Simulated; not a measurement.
# Cs2Au2Te2, r2SCAN: a self-consistent calculation at fixed positions

Program: an electronic-structure code (development build), plane waves with its own PAW datasets. The cell is a known structure type with other elements put in, at an estimated volume, with no exact symmetry. It was generated, and needn't be a real material.

## Input

Lengths are in Å, energies in eV and positions fractional. Keys for the starting density, mixing and convergence are left out.

```yaml
crystal:
  lattice:
    - [6.14320409, -0.13586472, -0.02347512]
    - [-0.11652717, 5.32452347, -0.00378406]
    - [-0.02710782, -0.00509454, 7.34362378]
  atoms:
    - { symbol: Cs, position: [0.2479, 0.497662, 0.719734] }
    - { symbol: Cs, position: [0.751558, 0.506638, 0.284706] }
    - { symbol: Au, position: [0.989548, 0.000616, 0.991225] }
    - { symbol: Au, position: [0.494519, 0.009097, 0.001265] }
    - { symbol: Te, position: [0.249262, 0.989966, 0.298949] }
    - { symbol: Te, position: [0.749749, 0.013258, 0.711614] }
kpoints:
  mp_grid: { grid: [3, 4, 3], shift: [0.5, 0.0, 0.0] }
magnetization:
  spin_polarized: false
scf:
  occupations: { method: methfessel_paxton, width: 0.0159 }
  lower_state_search: "off"
hamiltonian:
  pseudopotentials: { kind: paw }
  xc: r2scan
basis:
  ecutwfc: 500
```

## Result

- Free energy: -51693.3928 eV per cell, -8615.5655 eV per atom (its zero depends on the PAW datasets)
- Energy extrapolated to zero smearing: -51693.3928 eV per cell
- Valence electrons: 88
- k-points at the start of the run: 19
- Spin: not polarised

Electrons near each atom are the smooth valence density's integral over a sphere (radii in Å: Cs 1.40, Au 1.40, Te 1.40). The spheres may overlap, only waves up to 11 Å⁻¹ are summed, and the values aren't ionic charges.

| Atom | Electrons |
|---|---|
| Cs 1 | 6.68 |
| Cs 2 | 6.68 |
| Au 3 | 17.89 |
| Au 4 | 17.86 |
| Te 5 | 14.13 |
| Te 6 | 14.21 |

Long-wave Fourier components of the smooth valence density, as the integral over the cell of the density times exp(-iG·r), in electrons:

| h k l | d, Å | Re | Im |
|---|---|---|---|
| 0 0 1 | 7.343 | 24.1 | 1.10 |
| 1 0 0 | 6.139 | 0.17 | 0.50 |
| 0 1 0 | 5.321 | 46.7 | -1.09 |
| 1 0 -1 | 4.727 | 13.6 | 0.23 |
| 1 0 1 | 4.692 | -13.8 | 2.06 |
| 0 1 -1 | 4.312 | 23.3 | -1.79 |
| 0 1 1 | 4.305 | 27.2 | -0.07 |
| 1 -1 0 | 4.111 | -1.50 | -0.34 |
| 1 1 0 | 3.936 | 1.32 | 1.19 |
| 0 0 2 | 3.672 | 0.64 | 2.78 |
| 1 -1 -1 | 3.593 | 29.0 | 0.06 |
| 1 -1 1 | 3.581 | -28.2 | 0.94 |
| 1 1 -1 | 3.478 | 27.3 | 0.82 |
| 1 1 1 | 3.460 | -28.0 | 2.96 |

This state isn't known to be the ground state.
